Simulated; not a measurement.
# CuLiO2, a composed functional: a self-consistent calculation at fixed positions

Program: an electronic-structure code (development build), plane waves with its own PAW datasets. The cell is a known structure type with other elements put in, at an estimated volume. It was generated, and needn't be a real material.

## Input

Lengths are in Å, energies in eV and positions fractional. Keys for the starting density, mixing and convergence are left out.

```yaml
crystal:
  lattice:
    - [3.001577, 0.0, 0.0]
    - [-1.500789, 2.599445, 0.0]
    - [-1.500789, 0.866482, 4.737592]
  atoms:
    - { symbol: Cu, position: [0.0, 0.0, 0.0], spin: 1.0 }
    - { symbol: Li, position: [0.5, 0.5, 0.5] }
    - { symbol: O, position: [0.25, 0.75, 0.75] }
    - { symbol: O, position: [0.75, 0.25, 0.25] }
kpoints:
  mp_grid: { grid: [7, 7, 4], shift: [0, 0, 0] }
magnetization:
  spin_polarized: true
scf:
  occupations: { method: fermi_dirac, width: 0.0983 }
hamiltonian:
  pseudopotentials: { kind: paw }
  xc:
    exchange: pbe
    correlation: pbe
    exx: [{ coeff: 0.203, omega: 0.526 }, { coeff: 0.088 }]
basis:
  ecutwfc: 420
```

## Result

- Free energy: -7962.3929 eV per cell, -1990.5982 eV per atom (its zero depends on the PAW datasets)
- Energy extrapolated to zero smearing: -7962.3928 eV per cell
- Valence electrons: 34
- k-points at the start of the run: 60
- Spin: collinear
- Total spin moment of the cell: about 2.0 μB

Electrons near each atom are the smooth valence density's integral over a sphere (radii in Å: Cu 1.40, Li 1.40, O 0.95). The spheres may overlap, only waves up to 11 Å⁻¹ are summed, and the values aren't ionic charges. The spin moments are the program's own, from other spheres that don't overlap.

| Atom | Electrons | Spin moment, μB |
|---|---|---|
| Cu 1 | 18.64 | 0.95 |
| Li 2 | 3.34 | 0.01 |
| O 3 | 5.59 | 0.53 |
| O 4 | 5.59 | 0.53 |

Long-wave Fourier components of the smooth valence density, as its integral over the cell times exp(-iG·r), in electrons:

| h k l | d, Å | Re | Im |
|---|---|---|---|
| 0 0 1 | 4.738 | 14.3 | 0.00 |
| 0 1 0 | 2.557 | 11.6 | 0.00 |
| 1 0 0 | 2.557 | 11.6 | 0.00 |
| 1 -1 -1 | 2.557 | 11.6 | 0.00 |
| 0 1 1 | 2.441 | 7.04 | 0.00 |
| 1 0 -1 | 2.441 | 7.04 | 0.00 |
| 1 -1 0 | 2.441 | 7.04 | 0.00 |
| 0 0 2 | 2.369 | 7.03 | 0.00 |
| 0 1 -1 | 2.098 | 19.6 | 0.00 |
| 1 0 1 | 2.098 | 19.6 | 0.00 |
| 1 -1 -2 | 2.098 | 19.6 | 0.00 |
| 0 1 2 | 1.918 | 9.52 | 0.00 |
| 1 0 -2 | 1.918 | 9.52 | 0.00 |
| 1 -1 1 | 1.918 | 9.52 | 0.00 |

This state isn't known to be the ground state.
